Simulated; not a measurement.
# CaF6Li2, ωPBEh: a self-consistent calculation at fixed positions

Program: an electronic-structure code (development build), plane waves with its own PAW datasets. The cell is a known structure type with other elements put in, then strained and with its atoms displaced. It was generated, and needn't be a real material.

## Input

Lengths are in Å, energies in eV and positions fractional. Keys for the starting density, mixing and convergence are left out.

```yaml
crystal:
  lattice:
    - [2.668488, 4.666712, 0.035506]
    - [-2.582668, 4.617163, -0.00458]
    - [0.037545, 0.016723, 4.907114]
  atoms:
    - { symbol: Ca, position: [0.998051, 0.039389, 0.016694] }
    - { symbol: F, position: [0.672676, 0.31913, 0.239867] }
    - { symbol: F, position: [0.013846, 0.697834, 0.247304] }
    - { symbol: F, position: [0.351145, 0.974197, 0.244252] }
    - { symbol: F, position: [0.997661, 0.346574, 0.73032] }
    - { symbol: F, position: [0.324572, 0.688406, 0.71377] }
    - { symbol: F, position: [0.689917, 0.983837, 0.745896] }
    - { symbol: Li, position: [0.341885, 0.306663, 0.480583] }
    - { symbol: Li, position: [0.703249, 0.631572, 0.515642] }
kpoints:
  mp_grid: { grid: [3, 3, 2], shift: [0, 0, 0] }
magnetization:
  spin_polarized: false
scf:
  occupations: { method: fermi_dirac }
hamiltonian:
  pseudopotentials: { kind: paw }
  xc: wpbeh
basis:
  ecutwfc: 420
```

## Result

The hybrid ran on the mesh above. Its free energy and density were then corrected to a 4×4×4 mesh, by adding the change that a PBE run showed between the two meshes.

- Free energy: -7081.0869 eV per cell, -786.7874 eV per atom (its zero depends on the PAW datasets)
- Valence electrons: 58
- k-points at the start of the run: 10
- Spin: not polarised

Electrons near each atom are the smooth valence density's integral over a sphere (radii in Å: Ca 1.40, F 0.96, Li 1.40). The spheres may overlap, only waves up to 11 Å⁻¹ are summed, and the values aren't ionic charges.

| Atom | Electrons |
|---|---|
| Ca 1 | 9.05 |
| F 2 | 6.70 |
| F 3 | 6.59 |
| F 4 | 6.62 |
| F 5 | 6.67 |
| F 6 | 6.54 |
| F 7 | 6.56 |
| Li 8 | 2.77 |
| Li 9 | 3.07 |

Long-wave Fourier components of the smooth valence density, as its integral over the cell times exp(-iG·r), in electrons:

| h k l | d, Å | Re | Im |
|---|---|---|---|
| 0 0 1 | 4.907 | 1.42 | -1.07 |
| 1 1 0 | 4.641 | 6.57 | -1.21 |
| 1 0 0 | 4.607 | 6.29 | 0.70 |
| 0 1 0 | 4.534 | 6.67 | 0.28 |
| 1 0 1 | 3.386 | 6.68 | 1.98 |
| 1 1 1 | 3.383 | 8.68 | -3.52 |
| 1 1 -1 | 3.361 | 6.43 | 1.88 |
| 0 1 -1 | 3.346 | 9.12 | -0.18 |
| 1 0 -1 | 3.331 | 8.27 | 0.03 |
| 0 1 1 | 3.313 | 8.24 | -3.68 |
| 2 1 0 | 2.688 | -6.04 | 0.10 |
| 1 2 0 | 2.644 | -5.97 | -0.04 |
| 1 -1 0 | 2.625 | -8.18 | 0.72 |
| 0 0 2 | 2.453 | -20.4 | -5.60 |

This state isn't known to be the ground state.
